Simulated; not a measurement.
# GdCo2B2, PBE: a self-consistent calculation at fixed positions

Program: an electronic-structure code (development build), plane waves with its own PAW datasets. The cell is strained, with displaced atoms. It was generated, and needn't be a real material.

## Input

Lengths are in Å, energies in eV and positions fractional. Keys for the starting density, mixing and convergence are left out.

```yaml
crystal:
  lattice:
    - [-0.016471, 3.657906, -0.032984]
    - [3.59238, -0.016471, 0.016784]
    - [1.765926, 1.864008, -4.636077]
  atoms:
    - { symbol: Gd, position: [0.943016, 0.949261, 0.02756] }
    - { symbol: Co, position: [0.785062, 0.237056, 0.558058] }
    - { symbol: Co, position: [0.233053, 0.730147, 0.521702] }
    - { symbol: B, position: [0.406768, 0.347997, 0.276928] }
    - { symbol: B, position: [0.638018, 0.621652, 0.722605] }
kpoints:
  mp_grid: { grid: [5, 5, 4], shift: [0.0, 0.0, 0.5] }
magnetization:
  spin_polarized: true
scf:
  occupations: { method: fermi_dirac, width: 0.0131 }
hamiltonian:
  pseudopotentials: { kind: paw }
  xc: pbe
basis:
  ecutwfc: 420
```

## Result

- Free energy: -19897.7962 eV per cell, -3979.5592 eV per atom (its zero depends on the PAW datasets)
- Energy extrapolated to zero smearing: -19897.7954 eV per cell
- Valence electrons: 58
- k-points at the start of the run: 50
- Spin: collinear
- Total spin moment of the cell: about 7.0 μB

Electrons near each atom are the smooth valence density's integral over a sphere (radii in Å: Gd 1.40, Co 1.39, B 1.15). The spheres may overlap, only waves up to 11 Å⁻¹ are summed, and the values aren't ionic charges. The spin moments are the program's own, from other spheres that don't overlap.

| Atom | Electrons | Spin moment, μB |
|---|---|---|
| Gd 1 | 15.89 | 6.86 |
| Co 2 | 17.40 | 0.00 |
| Co 3 | 17.32 | -0.01 |
| B 4 | 2.74 | -0.01 |
| B 5 | 3.08 | -0.01 |

Long-wave Fourier components of the smooth valence density, as its integral over the cell times exp(-iG·r), in electrons:

| h k l | d, Å | Re | Im |
|---|---|---|---|
| 0 0 1 | 4.627 | -15.7 | 4.94 |
| 1 0 1 | 3.423 | 2.61 | 4.65 |
| 1 0 0 | 3.380 | 12.7 | 4.18 |
| 0 1 0 | 3.359 | 8.18 | 3.34 |
| 0 1 1 | 3.338 | 12.8 | 0.92 |
| 1 -1 0 | 2.574 | -11.6 | 3.48 |
| 1 1 1 | 2.551 | -11.7 | 8.68 |
| 1 0 2 | 2.380 | 16.9 | -4.57 |
| 0 1 -1 | 2.351 | 6.66 | 3.26 |
| 1 0 -1 | 2.337 | 7.14 | 3.66 |
| 0 1 2 | 2.330 | 4.45 | 2.02 |
| 0 0 2 | 2.314 | 24.1 | -12.8 |
| 1 -1 1 | 2.268 | 26.0 | -9.08 |
| 1 1 2 | 2.240 | 23.9 | -5.95 |

This state isn't known to be the ground state.
